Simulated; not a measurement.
# Cl8Pa2, BLYP: a self-consistent calculation at fixed positions

Program: an electronic-structure code (development build), plane waves with its own PAW datasets. The cell is a known structure type with other elements put in, then strained and with its atoms displaced. It was generated, and needn't be a real material.

## Input

Lengths are in Å, energies in eV and positions fractional. Keys for the starting density, mixing and convergence are left out.

```yaml
crystal:
  lattice:
    - [-4.139138, 4.198601, 3.821956]
    - [4.160191, -4.065078, 3.69723]
    - [4.163943, 4.089882, -3.673883]
  atoms:
    - { symbol: Cl, position: [0.346191, 0.821849, 0.542973] }
    - { symbol: Cl, position: [0.805617, 0.735371, 0.421129] }
    - { symbol: Cl, position: [0.755984, 0.79457, 0.934707] }
    - { symbol: Cl, position: [0.8041, 0.372396, 0.078571] }
    - { symbol: Cl, position: [0.635181, 0.184767, 0.445787] }
    - { symbol: Cl, position: [0.21864, 0.657942, 0.938798] }
    - { symbol: Cl, position: [0.277538, 0.211995, 0.044298] }
    - { symbol: Cl, position: [0.170943, 0.242618, 0.564339] }
    - { symbol: Pa, position: [0.146942, 0.878999, 0.257058] }
    - { symbol: Pa, position: [0.911527, 0.166535, 0.777916] }
kpoints:
  mp_grid: { grid: [3, 3, 3], shift: [0.5, 0.0, 0.0] }
magnetization:
  spin_polarized: false
scf:
  occupations: { method: fermi_dirac }
  lower_state_search: "off"
hamiltonian:
  pseudopotentials: { kind: paw }
  xc: blyp
basis:
  ecutwfc: 420
```

## Result

- Free energy: -36054.1800 eV per cell, -3605.4180 eV per atom (its zero depends on the PAW datasets)
- Energy extrapolated to zero smearing: -36053.9022 eV per cell
- Valence electrons: 82
- k-points at the start of the run: 14
- Spin: not polarised

Electrons near each atom are the smooth valence density's integral over a sphere (radii in Å: Cl 1.28, Pa 1.40). The spheres may overlap, only waves up to 11 Å⁻¹ are summed, and the values aren't ionic charges.

| Atom | Electrons |
|---|---|
| Cl 1 | 6.43 |
| Cl 2 | 6.24 |
| Cl 3 | 6.25 |
| Cl 4 | 6.27 |
| Cl 5 | 6.31 |
| Cl 6 | 6.29 |
| Cl 7 | 6.30 |
| Cl 8 | 6.32 |
| Pa 9 | 9.82 |
| Pa 10 | 9.71 |

Long-wave Fourier components of the smooth valence density, as its integral over the cell times exp(-iG·r), in electrons:

| h k l | d, Å | Re | Im |
|---|---|---|---|
| 0 0 1 | 5.889 | 1.10 | -0.91 |
| 1 -1 0 | 5.855 | -1.75 | -2.04 |
| 1 0 0 | 5.668 | 13.4 | -2.60 |
| 0 1 0 | 5.593 | 11.5 | -1.04 |
| 1 0 -1 | 5.563 | 9.45 | -1.66 |
| 0 1 -1 | 5.470 | -15.9 | -0.03 |
| 1 -1 -1 | 4.162 | 21.0 | -0.29 |
| 1 -1 1 | 4.142 | -17.7 | 2.96 |
| 1 1 -1 | 3.758 | -1.47 | 1.42 |
| 1 0 1 | 3.378 | 2.14 | 2.23 |
| 0 1 1 | 3.368 | -0.53 | -1.03 |
| 2 -1 0 | 3.359 | 2.47 | 3.75 |
| 2 -1 -1 | 3.342 | -1.22 | -1.52 |
| 1 -2 0 | 3.312 | -3.00 | -0.37 |

This state isn't known to be the ground state.
